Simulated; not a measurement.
# Os4Nd2, PBE: a self-consistent calculation at fixed positions

Program: an electronic-structure code (development build), plane waves with its own PAW datasets. The cell is a known structure type with other elements put in, then strained and with its atoms displaced. It was generated, and needn't be a real material.

## Input

Lengths are in Å, energies in eV and positions fractional. Keys for the starting density, mixing and convergence are left out.

```yaml
crystal:
  lattice:
    - [-0.011498, 4.085296, 0.019042]
    - [4.089095, -0.011498, 0.04056]
    - [1.971965, 2.005522, -6.786047]
  atoms:
    - { symbol: Os, position: [0.417989, 0.388457, 0.160054] }
    - { symbol: Os, position: [0.170267, 0.644985, 0.656732] }
    - { symbol: Os, position: [0.353116, 0.855139, 0.316972] }
    - { symbol: Os, position: [0.566258, 0.590766, 0.823861] }
    - { symbol: Nd, position: [0.038031, 0.971052, 0.980282] }
    - { symbol: Nd, position: [0.693454, 0.23315, 0.474858] }
kpoints:
  mp_grid: { grid: [5, 5, 3], shift: [0.0, 0.5, 0.5] }
magnetization:
  spin_polarized: false
scf:
  occupations: { method: fermi_dirac }
  lower_state_search: "off"
hamiltonian:
  pseudopotentials: { kind: paw }
  xc: pbe
basis:
  ecutwfc: 420
```

## Result

- Free energy: -60194.8716 eV per cell, -10032.4786 eV per atom (its zero depends on the PAW datasets)
- Energy extrapolated to zero smearing: -60194.3723 eV per cell
- Valence electrons: 92
- k-points at the start of the run: 38
- Spin: not polarised

Electrons near each atom are the smooth valence density's integral over a sphere (radii in Å: Os 1.40, Nd 1.40). The spheres may overlap, only waves up to 11 Å⁻¹ are summed, and the values aren't ionic charges.

| Atom | Electrons |
|---|---|
| Os 1 | 15.70 |
| Os 2 | 15.51 |
| Os 3 | 15.68 |
| Os 4 | 15.54 |
| Nd 5 | 11.71 |
| Nd 6 | 11.77 |

Long-wave Fourier components of the smooth valence density, as the integral over the cell of the density times exp(-iG·r), in electrons:

| h k l | d, Å | Re | Im |
|---|---|---|---|
| 0 0 1 | 6.815 | 0.36 | -0.82 |
| 0 1 0 | 3.938 | -8.72 | 9.68 |
| 1 0 0 | 3.923 | -16.3 | -13.9 |
| 1 0 1 | 3.903 | -5.95 | 9.50 |
| 0 1 1 | 3.895 | -12.8 | -12.1 |
| 0 0 2 | 3.407 | -6.74 | 1.40 |
| 0 1 -1 | 3.069 | 9.53 | 10.0 |
| 1 0 -1 | 3.052 | 6.40 | -10.2 |
| 1 0 2 | 3.024 | 3.84 | 5.17 |
| 0 1 2 | 3.010 | 6.64 | -1.75 |
| 1 -1 0 | 2.898 | -0.51 | -3.11 |
| 1 1 1 | 2.881 | 1.13 | -0.41 |
| 1 -1 1 | 2.674 | 22.1 | 0.81 |
| 1 1 0 | 2.674 | 22.9 | 2.58 |

This state isn't known to be the ground state. Spin polarisation was switched off, and a magnetic state may lie much lower.
